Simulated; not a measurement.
# F6SiK2, a composed functional: a self-consistent calculation at fixed positions

Program: an electronic-structure code (development build), plane waves with its own PAW datasets. The cell matches entry 2106022 of the Crystallography Open Database, at 0.960 times its volume per atom.

## Input

Lengths are in Å, energies in eV and positions fractional. Keys for the starting density, mixing and convergence are left out.

```yaml
crystal:
  lattice:
    - [0.0, 4.01288229, 4.01288229]
    - [4.01288229, 0.0, 4.01288229]
    - [4.01288229, 4.01288229, 0.0]
  atoms:
    - { symbol: F, position: [0.79325, 0.20675, 0.20675] }
    - { symbol: F, position: [0.20675, 0.79325, 0.20675] }
    - { symbol: F, position: [0.20675, 0.79325, 0.79325] }
    - { symbol: F, position: [0.79325, 0.20675, 0.79325] }
    - { symbol: F, position: [0.20675, 0.20675, 0.79325] }
    - { symbol: F, position: [0.79325, 0.79325, 0.20675] }
    - { symbol: Si, position: [0.0, 0.0, 0.0] }
    - { symbol: K, position: [0.25, 0.25, 0.25] }
    - { symbol: K, position: [0.75, 0.75, 0.75] }
kpoints:
  mp_grid: { grid: [4, 4, 4], shift: [0.0, 0.0, 0.0] }
magnetization:
  spin_polarized: false
scf:
  occupations: { method: cold, width: 0.0182 }
  lower_state_search: "off"
hamiltonian:
  pseudopotentials: { kind: paw }
  xc: { exchange: { pbe: 0.62, rpbe: 0.38 }, correlation: pbe }
basis:
  ecutwfc: 420
```

## Result

- Free energy: -8581.8969 eV per cell, -953.5441 eV per atom (its zero depends on the PAW datasets)
- Energy extrapolated to zero smearing: -8581.8969 eV per cell
- Valence electrons: 64
- k-points at the start of the run: 8
- Spin: not polarised

Electrons near each atom are the smooth valence density's integral over a sphere (radii in Å: F 0.96, Si 1.40, K 1.40). The spheres may overlap, only waves up to 11 Å⁻¹ are summed, and the values aren't ionic charges.

| Atom | Electrons |
|---|---|
| F 1 | 6.84 |
| F 2 | 6.84 |
| F 3 | 6.84 |
| F 4 | 6.84 |
| F 5 | 6.84 |
| F 6 | 6.84 |
| Si 7 | 8.99 |
| K 8 | 7.83 |
| K 9 | 7.83 |

Long-wave Fourier components of the smooth valence density, as its integral over the cell times exp(-iG·r), in electrons:

| h k l | d, Å | Re | Im |
|---|---|---|---|
| 0 0 1 | 4.634 | 12.3 | 0.00 |
| 0 1 0 | 4.634 | 12.3 | 0.00 |
| 1 0 0 | 4.634 | 12.3 | 0.00 |
| 1 1 1 | 4.634 | 12.3 | 0.00 |
| 0 1 1 | 4.013 | 3.31 | 0.00 |
| 1 0 1 | 4.013 | 3.31 | 0.00 |
| 1 1 0 | 4.013 | 3.31 | 0.00 |
| 1 2 1 | 2.837 | 2.74 | 0.00 |
| 2 1 1 | 2.837 | 2.74 | 0.00 |
| 0 1 -1 | 2.837 | 2.74 | 0.00 |
| 1 0 -1 | 2.837 | 2.74 | 0.00 |
| 1 1 2 | 2.837 | 2.74 | 0.00 |
| 1 -1 0 | 2.837 | 2.74 | 0.00 |
| 0 1 2 | 2.420 | -1.45 | 0.00 |

This state isn't known to be the ground state.
